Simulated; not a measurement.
# Sb4Lu2, r2SCAN: a self-consistent calculation at fixed positions

Program: an electronic-structure code (development build), plane waves with its own PAW datasets. The cell is a known structure type with other elements put in, at an estimated volume. It was generated, and needn't be a real material.

## Input

Lengths are in Å, energies in eV and positions fractional. Keys for the starting density, mixing and convergence are left out.

```yaml
crystal:
  lattice:
    - [0.0, 4.812294, 0.0]
    - [4.812294, 0.0, 0.0]
    - [2.406147, 2.406147, -7.4982]
  atoms:
    - { symbol: Sb, position: [0.414, 0.414, 0.172] }
    - { symbol: Sb, position: [0.164, 0.664, 0.672] }
    - { symbol: Sb, position: [0.336, 0.836, 0.328] }
    - { symbol: Sb, position: [0.586, 0.586, 0.828] }
    - { symbol: Lu, position: [0.0, 0.0, 0.0] }
    - { symbol: Lu, position: [0.75, 0.25, 0.5] }
kpoints:
  mp_grid: { grid: [4, 4, 3], shift: [0.0, 0.0, 0.5] }
magnetization:
  spin_polarized: false
scf:
  occupations: { method: fermi_dirac }
  lower_state_search: "off"
hamiltonian:
  pseudopotentials: { kind: paw }
  xc: r2scan
basis:
  ecutwfc: 500
```

## Result

- Free energy: -55481.0221 eV per cell, -9246.8370 eV per atom (its zero depends on the PAW datasets)
- Energy extrapolated to zero smearing: -55480.9566 eV per cell
- Valence electrons: 110
- k-points at the start of the run: 17
- Spin: not polarised

Electrons near each atom are the smooth valence density's integral over a sphere (radii in Å: Sb 1.40, Lu 1.40). The spheres may overlap, only waves up to 11 Å⁻¹ are summed, and the values aren't ionic charges.

| Atom | Electrons |
|---|---|
| Sb 1 | 13.37 |
| Sb 2 | 13.37 |
| Sb 3 | 13.37 |
| Sb 4 | 13.37 |
| Lu 5 | 22.61 |
| Lu 6 | 22.61 |

Long-wave Fourier components of the smooth valence density, as its integral over the cell times exp(-iG·r), in electrons:

| h k l | d, Å | Re | Im |
|---|---|---|---|
| 0 1 0 | 4.582 | 0.63 | -0.63 |
| 0 1 1 | 4.582 | 0.63 | 0.63 |
| 1 0 0 | 4.582 | 0.63 | 0.63 |
| 1 0 1 | 4.582 | 0.63 | -0.63 |
| 0 0 2 | 3.749 | 14.7 | 0.00 |
| 0 1 2 | 3.467 | 19.4 | -19.4 |
| 0 1 -1 | 3.467 | 19.4 | 19.4 |
| 1 0 2 | 3.467 | 19.4 | 19.4 |
| 1 0 -1 | 3.467 | 19.4 | -19.4 |
| 1 1 0 | 3.099 | 51.8 | 0.00 |
| 1 1 2 | 3.099 | 51.8 | 0.00 |
| 1 -1 1 | 3.099 | 51.8 | 0.00 |
| 1 -1 -1 | 3.099 | 51.8 | 0.00 |
| 0 1 3 | 2.545 | 29.2 | 29.2 |

This state isn't known to be the ground state.
